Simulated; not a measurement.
# Eu2Os3B5, PBE: a self-consistent calculation at fixed positions

Program: an electronic-structure code (development build), plane waves with its own PAW datasets. The cell is strained, with displaced atoms. It was generated, and needn't be a real material.

## Input

Lengths are in Å, energies in eV and positions fractional. Keys for the starting density, mixing and convergence are left out.

```yaml
crystal:
  lattice:
    - [0.046719, 4.051547, -0.011603]
    - [0.682769, -2.03349, 5.337786]
    - [6.668775, -1.949687, 0.072195]
  atoms:
    - { symbol: Eu, position: [0.071048, 0.441201, 0.232141] }
    - { symbol: Eu, position: [0.386714, 0.558453, 0.768103] }
    - { symbol: Os, position: [0.869807, 0.867439, 0.411541] }
    - { symbol: Os, position: [0.578729, 0.120496, 0.600395] }
    - { symbol: B, position: [0.477196, 0.058716, 0.879639] }
    - { symbol: B, position: [0.551129, 0.947973, 0.119967] }
    - { symbol: Os, position: [0.008995, 0.010995, 0.000288] }
    - { symbol: B, position: [0.727444, 0.49395, 0.494143] }
    - { symbol: B, position: [0.376457, 0.971854, 0.304481] }
    - { symbol: B, position: [0.07797, 0.021624, 0.685401] }
kpoints:
  mp_grid: { grid: [5, 4, 3], shift: [0.0, 0.0, 0.0] }
magnetization:
  spin_polarized: false
scf:
  occupations: { method: fermi_dirac }
  lower_state_search: "off"
hamiltonian:
  pseudopotentials: { kind: paw }
  xc: pbe
basis:
  ecutwfc: 420
```

## Result

- Free energy: -52456.9993 eV per cell, -5245.6999 eV per atom (its zero depends on the PAW datasets)
- Energy extrapolated to zero smearing: -52456.1502 eV per cell
- Valence electrons: 97
- k-points at the start of the run: 31
- Spin: not polarised

Electrons near each atom are the smooth valence density's integral over a sphere (radii in Å: Eu 1.40, Os 1.40, B 1.15). The spheres may overlap, only waves up to 11 Å⁻¹ are summed, and the values aren't ionic charges.

| Atom | Electrons |
|---|---|
| Eu 1 | 14.77 |
| Eu 2 | 14.76 |
| Os 3 | 15.31 |
| Os 4 | 15.37 |
| B 5 | 3.54 |
| B 6 | 3.52 |
| Os 7 | 15.18 |
| B 8 | 3.11 |
| B 9 | 3.23 |
| B 10 | 3.28 |

Long-wave Fourier components of the smooth valence density, as its integral over the cell times exp(-iG·r), in electrons:

| h k l | d, Å | Re | Im |
|---|---|---|---|
| 0 0 1 | 6.624 | -6.75 | 0.70 |
| 0 1 0 | 5.325 | 12.8 | -0.34 |
| 0 1 1 | 4.470 | 1.32 | -0.85 |
| 0 1 -1 | 3.890 | -2.99 | -2.46 |
| 1 0 0 | 3.705 | 6.94 | 0.23 |
| 1 -1 -1 | 3.675 | 6.56 | 3.27 |
| 1 -1 0 | 3.620 | 6.20 | 12.0 |
| 1 0 -1 | 3.567 | 6.03 | 11.7 |
| 0 0 2 | 3.312 | -3.49 | -0.62 |
| 0 1 2 | 3.009 | 15.3 | -0.79 |
| 1 0 1 | 2.979 | 11.7 | -33.1 |
| 1 -1 -2 | 2.919 | 12.9 | -32.5 |
| 1 -1 1 | 2.838 | 6.48 | 8.67 |
| 1 0 -2 | 2.774 | 7.65 | 7.87 |

This state isn't known to be the ground state.
